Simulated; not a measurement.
# FeSnCu2S4, PBE with spin-orbit coupling: a self-consistent calculation at fixed positions

Program: an electronic-structure code (development build), plane waves with its own PAW datasets. The cell is a known structure type with other elements put in, at an estimated volume. It was generated, and needn't be a real material.

## Input

Lengths are in Å, energies in eV and positions fractional. Keys for the starting density, mixing and convergence are left out.

```yaml
crystal:
  lattice:
    - [0.0, 5.504256, 0.0]
    - [5.504256, 0.0, 0.0]
    - [2.752128, 2.752128, -5.254934]
  atoms:
    - { symbol: Fe, position: [0.0, 0.0, 0.0], spin: 4, spin_axis: [-0.86483, -0.12026, 0.48746] }
    - { symbol: Sn, position: [0.5, 0.5, 0.0] }
    - { symbol: Cu, position: [0.25, 0.75, 0.5], spin: 1, spin_axis: [-0.86483, -0.12026, 0.48746] }
    - { symbol: Cu, position: [0.75, 0.25, 0.5], spin: 1, spin_axis: [-0.86483, -0.12026, 0.48746] }
    - { symbol: S, position: [0.377, 0.377, 0.736] }
    - { symbol: S, position: [0.623, 0.113, 0.264] }
    - { symbol: S, position: [0.887, 0.887, 0.736] }
    - { symbol: S, position: [0.113, 0.623, 0.264] }
kpoints:
  mp_grid: { grid: [4, 4, 4], shift: [0.0, 0.0, 0.5] }
magnetization:
  noncollinear: true
  spin_orbit: true
scf:
  occupations: { method: gaussian, width: 0.0301 }
hamiltonian:
  pseudopotentials: { kind: paw_fr }
  xc: pbe
basis:
  ecutwfc: 420
```

## Result

- Free energy: -27368.9696 eV per cell, -3421.1212 eV per atom (its zero depends on the PAW datasets)
- Energy extrapolated to zero smearing: -27368.9695 eV per cell
- Valence electrons: 92
- k-points at the start of the run: 64
- Spin: spinor wavefunctions
- Total spin moment of the cell: about (-4.0, -0.5, 0.1) μB

Electrons near each atom are the smooth valence density's integral over a sphere (radii in Å: Fe 1.40, Sn 1.40, Cu 1.40, S 1.32). The spheres may overlap, only waves up to 11 Å⁻¹ are summed, and the values aren't ionic charges. The spin moments are the program's own, under a smooth weight round each atom that overlaps its neighbours', so an atom can show some of a neighbour's spin and they needn't add up to the total.

| Atom | Electrons | Spin moment (x, y, z), μB |
|---|---|---|
| Fe 1 | 15.46 | -3.00, -0.41, 0.09 |
| Sn 2 | 12.44 | -0.01, 0.00, 0.00 |
| Cu 3 | 18.76 | -0.11, -0.02, 0.00 |
| Cu 4 | 18.76 | -0.11, -0.01, 0.00 |
| S 5 | 5.47 | -0.09, -0.01, 0.00 |
| S 6 | 5.47 | -0.09, -0.01, 0.00 |
| S 7 | 5.47 | -0.09, -0.01, 0.00 |
| S 8 | 5.47 | -0.09, -0.01, 0.00 |

Long-wave Fourier components of the smooth valence density, as its integral over the cell times exp(-iG·r), in electrons:

| h k l | d, Å | Re | Im |
|---|---|---|---|
| 0 0 1 | 5.255 | -10.8 | 0.00 |
| 0 1 0 | 4.876 | 3.25 | 0.00 |
| 0 1 1 | 4.876 | 3.25 | 0.00 |
| 1 0 0 | 4.876 | 3.25 | 0.00 |
| 1 0 1 | 4.876 | 3.25 | 0.00 |
| 1 1 1 | 3.892 | -9.58 | 0.00 |
| 1 -1 0 | 3.892 | -9.58 | 0.00 |
| 1 1 0 | 3.128 | 49.6 | 11.2 |
| 1 1 2 | 3.128 | 49.6 | -11.2 |
| 1 -1 1 | 3.128 | 49.6 | 11.2 |
| 1 -1 -1 | 3.128 | 49.6 | -11.2 |
| 0 1 2 | 2.955 | 3.02 | 0.00 |
| 0 1 -1 | 2.955 | 3.02 | 0.00 |
| 1 0 2 | 2.955 | 3.02 | 0.00 |

This state isn't known to be the ground state.
